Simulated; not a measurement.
# MnF3, PBE +U: a self-consistent calculation at fixed positions

Program: an electronic-structure code (development build), plane waves with its own PAW datasets. The cell is a known structure type with other elements put in, at an estimated volume. It was generated, and needn't be a real material.

## Input

Lengths are in Å, energies in eV and positions fractional. Keys for the starting density, mixing and convergence are left out.

```yaml
crystal:
  lattice:
    - [3.87776972, 0.0, 0.0]
    - [0.0, 3.87776972, 0.0]
    - [0.0, 0.0, 3.87776972]
  symmetry: { detect: false, time_reversal: true }
  atoms:
    - { symbol: Mn, position: [0.0, 0.0, 0.0], spin: 4.0 }
    - { symbol: F, position: [0.5, 0.0, 0.0] }
    - { symbol: F, position: [0.0, 0.5, 0.0] }
    - { symbol: F, position: [0.0, 0.0, 0.5] }
kpoints:
  mp_grid: { grid: [5, 5, 5], shift: [0.5, 0.5, 0.5] }
magnetization:
  spin_polarized: true
scf:
  occupations: { method: fermi_dirac, width: 0.0166 }
  lower_state_search: "off"
hamiltonian:
  pseudopotentials: { kind: paw }
  xc: pbe
  hubbard:
    projectors: all-electron-ortho-atomic
    sites: [{ l: d, u_eff: 6.45, site: 0 }]
basis:
  ecutwfc: 420
```

## Result

- Free energy: -6322.7332 eV per cell, -1580.6833 eV per atom (its zero depends on the PAW datasets)
- Energy extrapolated to zero smearing: -6322.7326 eV per cell
- Valence electrons: 36
- k-points at the start of the run: 63
- Spin: collinear
- Total spin moment of the cell: about 4.0 μB

Electrons near each atom are the smooth valence density's integral over a sphere (radii in Å: Mn 1.40, F 0.96). The spheres may overlap, only waves up to 11 Å⁻¹ are summed, and the values aren't ionic charges. The spin moments are the program's own, from other spheres that don't overlap.

| Atom | Electrons | Spin moment, μB |
|---|---|---|
| Mn 1 | 14.89 | 3.62 |
| F 2 | 6.73 | -0.07 |
| F 3 | 6.73 | -0.07 |
| F 4 | 6.73 | -0.07 |

Eigenvalues of the Hubbard occupation matrices (spin up; spin down):

- Mn 1 3d: 0.74 0.77 1.00 1.00 1.00; 0.04 0.04 0.04 0.12 0.12

Long-wave Fourier components of the smooth valence density, as the integral over the cell of the density times exp(-iG·r), in electrons:

| h k l | d, Å | Re | Im |
|---|---|---|---|
| 0 0 1 | 3.878 | 17.5 | 0.00 |
| 0 1 0 | 3.878 | 17.5 | 0.00 |
| 1 0 0 | 3.878 | 17.5 | 0.00 |
| 0 1 1 | 2.742 | 4.37 | 0.00 |
| 0 1 -1 | 2.742 | 4.37 | 0.00 |
| 1 0 1 | 2.742 | 4.37 | 0.00 |
| 1 0 -1 | 2.742 | 4.37 | 0.00 |
| 1 1 0 | 2.742 | 4.37 | 0.00 |
| 1 -1 0 | 2.742 | 4.37 | 0.00 |
| 1 1 1 | 2.239 | -5.05 | 0.00 |
| 1 1 -1 | 2.239 | -5.05 | 0.00 |
| 1 -1 1 | 2.239 | -5.05 | 0.00 |
| 1 -1 -1 | 2.239 | -5.05 | 0.00 |
| 0 0 2 | 1.939 | 18.9 | 0.00 |

This state isn't known to be the ground state.
